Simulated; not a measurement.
# KO3Nb, PBEsol with spin-orbit coupling: a self-consistent calculation at fixed positions

Program: an electronic-structure code (development build), plane waves with its own PAW datasets. The cell is a crystal's, with a point defect. It was generated, and needn't be a real material.

## Input

Lengths are in Å, energies in eV and positions fractional. Keys for the starting density, mixing and convergence are left out.

```yaml
crystal:
  lattice:
    - [3.93289, 0.20879, 0.059531]
    - [0.205821, 4.128793, -0.105148]
    - [0.052209, -0.106266, 4.1677]
  atoms:
    - { symbol: K, position: [0.910253, 0.994961, 0.872209] }
    - { symbol: O, position: [0.380891, 0.505891, 0.413016] }
    - { symbol: O, position: [0.361595, 0.025456, 0.438472] }
    - { symbol: O, position: [0.361555, 0.535438, 0.883316] }
    - { symbol: Nb, position: [0.886602, 0.490107, 0.367722], spin: 1, spin_axis: [0.99848, 0.05301, 0.01511] }
kpoints:
  mp_grid: { grid: [5, 5, 4], shift: [0.5, 0.5, 0.5] }
magnetization:
  noncollinear: true
  spin_orbit: true
scf:
  occupations: { method: fermi_dirac }
hamiltonian:
  pseudopotentials: { kind: paw_fr }
  xc: pbesol
basis:
  ecutwfc: 420
```

## Result

- Free energy: -7686.9681 eV per cell, -1537.3936 eV per atom (its zero depends on the PAW datasets)
- Energy extrapolated to zero smearing: -7686.9328 eV per cell
- Valence electrons: 40
- k-points at the start of the run: 100
- Spin: spinor wavefunctions
- Total spin moment of the cell: about (0.1, 1.1, -0.8) μB

Electrons near each atom are the smooth valence density's integral over a sphere (radii in Å: K 1.40, O 0.95, Nb 1.40). The spheres may overlap, only waves up to 11 Å⁻¹ are summed, and the values aren't ionic charges. The spin moments are the program's own, under a smooth weight round each atom that overlaps its neighbours', so an atom can show some of a neighbour's spin and they needn't add up to the total.

| Atom | Electrons | Spin moment (x, y, z), μB |
|---|---|---|
| K 1 | 8.07 | 0.01, 0.07, -0.05 |
| O 2 | 5.61 | 0.00, 0.01, 0.00 |
| O 3 | 5.38 | 0.00, -0.03, 0.02 |
| O 4 | 5.37 | 0.00, -0.02, 0.01 |
| Nb 5 | 11.33 | 0.10, 0.76, -0.56 |

Long-wave Fourier components of the smooth valence density, as its integral over the cell times exp(-iG·r), in electrons:

| h k l | d, Å | Re | Im |
|---|---|---|---|
| 0 0 1 | 4.162 | -6.70 | -3.02 |
| 0 1 0 | 4.108 | -7.27 | 0.15 |
| 1 0 0 | 3.916 | 1.38 | -2.39 |
| 0 1 -1 | 3.005 | 5.74 | -4.72 |
| 1 1 0 | 2.994 | 2.79 | 0.71 |
| 1 0 1 | 2.898 | 3.37 | 2.11 |
| 0 1 1 | 2.849 | 3.01 | 7.53 |
| 1 0 -1 | 2.808 | 1.93 | 1.81 |
| 1 -1 0 | 2.698 | 1.68 | 1.57 |
| 1 1 -1 | 2.447 | 12.8 | -0.82 |
| 1 1 1 | 2.414 | 1.72 | 12.4 |
| 1 -1 1 | 2.325 | 0.14 | 12.0 |
| 1 -1 -1 | 2.208 | 10.3 | 0.64 |
| 0 0 2 | 2.081 | 3.45 | 15.3 |

This state isn't known to be the ground state.
